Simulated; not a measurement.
# Rb2NaCrF6, r2SCAN: a self-consistent calculation at fixed positions

Program: an electronic-structure code (development build), plane waves with its own PAW datasets. The cell is strained, with displaced atoms. It was generated, and needn't be a real material.

## Input

Lengths are in Å, energies in eV and positions fractional. Keys for the starting density, mixing and convergence are left out.

```yaml
crystal:
  lattice:
    - [-0.121755, 4.222412, 4.166216]
    - [4.007238, -0.096441, 4.140902]
    - [4.121677, 4.311537, -0.21088]
  atoms:
    - { symbol: Rb, position: [0.244581, 0.256179, 0.253478] }
    - { symbol: Rb, position: [0.748367, 0.741031, 0.751253] }
    - { symbol: Na, position: [0.489686, 0.504058, 0.506256] }
    - { symbol: Cr, position: [0.002457, 0.001392, 0.994762] }
    - { symbol: F, position: [0.757422, 0.236227, 0.234628] }
    - { symbol: F, position: [0.23769, 0.768707, 0.223971] }
    - { symbol: F, position: [0.220665, 0.771519, 0.77384] }
    - { symbol: F, position: [0.756537, 0.229514, 0.780496] }
    - { symbol: F, position: [0.219415, 0.235149, 0.769845] }
    - { symbol: F, position: [0.774271, 0.775362, 0.225383] }
kpoints:
  mp_grid: { grid: [4, 4, 4], shift: [0.5, 0.5, 0.0] }
magnetization:
  spin_polarized: false
scf:
  occupations: { method: cold, width: 0.0403 }
  lower_state_search: "off"
hamiltonian:
  pseudopotentials: { kind: paw }
  xc: r2scan
basis:
  ecutwfc: 500
```

## Result

- Free energy: -16296.6598 eV per cell, -1629.6660 eV per atom (its zero depends on the PAW datasets)
- Energy extrapolated to zero smearing: -16296.6543 eV per cell
- Valence electrons: 83
- k-points at the start of the run: 32
- Spin: not polarised

Electrons near each atom are the smooth valence density's integral over a sphere (radii in Å: Rb 1.40, Na 1.40, Cr 1.40, F 0.96). The spheres may overlap, only waves up to 11 Å⁻¹ are summed, and the values aren't ionic charges.

| Atom | Electrons |
|---|---|
| Rb 1 | 7.47 |
| Rb 2 | 7.47 |
| Na 3 | 8.42 |
| Cr 4 | 14.07 |
| F 5 | 6.74 |
| F 6 | 6.73 |
| F 7 | 6.76 |
| F 8 | 6.73 |
| F 9 | 6.75 |
| F 10 | 6.74 |

Long-wave Fourier components of the smooth valence density, as the integral over the cell of the density times exp(-iG·r), in electrons:

| h k l | d, Å | Re | Im |
|---|---|---|---|
| 0 0 1 | 5.043 | 9.48 | 0.60 |
| 1 0 0 | 4.910 | 8.43 | -0.48 |
| 0 1 0 | 4.860 | 7.81 | -0.01 |
| 1 1 1 | 4.720 | 9.25 | 0.13 |
| 1 0 1 | 4.312 | 19.6 | 1.22 |
| 1 1 0 | 4.251 | 19.8 | 0.69 |
| 0 1 1 | 4.120 | 19.6 | 0.15 |
| 0 1 -1 | 3.095 | 14.4 | 0.24 |
| 1 0 -1 | 3.046 | 14.2 | -0.17 |
| 1 -1 0 | 2.984 | 13.5 | 0.09 |
| 1 1 2 | 2.974 | 13.8 | 0.46 |
| 2 1 1 | 2.964 | 13.7 | 1.11 |
| 1 2 1 | 2.879 | 13.3 | 0.59 |
| 1 1 -1 | 2.631 | 1.36 | -0.69 |

This state isn't known to be the ground state. Spin polarisation was switched off, and a magnetic state may lie much lower.
